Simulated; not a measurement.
# Pb3U, r2SCAN0: a self-consistent calculation at fixed positions

Program: an electronic-structure code (development build), plane waves with its own PAW datasets. The cell matches entry 1522379 of the Crystallography Open Database, at 1.003 times its volume per atom.

## Input

Lengths are in Å, energies in eV and positions fractional. Keys for the starting density, mixing and convergence are left out.

```yaml
crystal:
  lattice:
    - [4.79574, 0.0, 0.0]
    - [0.0, 4.79574, 0.0]
    - [0.0, 0.0, 4.79574]
  atoms:
    - { symbol: Pb, position: [0.0, 0.5, 0.5] }
    - { symbol: Pb, position: [0.5, 0.0, 0.5] }
    - { symbol: Pb, position: [0.5, 0.5, 0.0] }
    - { symbol: U, position: [0.0, 0.0, 0.0] }
kpoints:
  mp_grid: { grid: [2, 2, 2], shift: [0, 0, 0] }
magnetization:
  spin_polarized: false
scf:
  occupations: { method: fermi_dirac }
hamiltonian:
  pseudopotentials: { kind: paw }
  xc: r2scan0
basis:
  ecutwfc: 500
```

## Result

The hybrid ran on the mesh above. Its free energy and density were then corrected to a 4×4×4 mesh, by adding the change that an r2SCAN run showed between the two meshes.

- Free energy: -49847.4954 eV per cell, -12461.8738 eV per atom (its zero depends on the PAW datasets)
- Valence electrons: 56
- Spin: not polarised

Electrons near each atom are the smooth valence density's integral over a sphere (radii in Å: Pb 1.40, U 1.40). The spheres may overlap, only waves up to 11 Å⁻¹ are summed, and the values aren't ionic charges.

| Atom | Electrons |
|---|---|
| Pb 1 | 12.11 |
| Pb 2 | 12.11 |
| Pb 3 | 12.13 |
| U 4 | 10.75 |

Long-wave Fourier components of the smooth valence density, as the integral over the cell of the density times exp(-iG·r), in electrons:

| h k l | d, Å | Re | Im |
|---|---|---|---|
| 0 0 1 | 4.796 | -1.30 | 0.00 |
| 0 1 0 | 4.796 | -1.34 | 0.00 |
| 1 0 0 | 4.796 | -1.31 | 0.00 |
| 0 1 1 | 3.391 | -2.10 | 0.00 |
| 0 1 -1 | 3.391 | -2.10 | 0.00 |
| 1 0 1 | 3.391 | -2.06 | 0.00 |
| 1 0 -1 | 3.391 | -2.06 | 0.00 |
| 1 1 0 | 3.391 | -2.10 | 0.00 |
| 1 -1 0 | 3.391 | -2.10 | 0.00 |
| 1 1 1 | 2.769 | 25.2 | 0.00 |
| 1 1 -1 | 2.769 | 25.2 | 0.00 |
| 1 -1 1 | 2.769 | 25.2 | 0.00 |
| 1 -1 -1 | 2.769 | 25.2 | 0.00 |
| 0 0 2 | 2.398 | 20.5 | 0.00 |

This state isn't known to be the ground state.
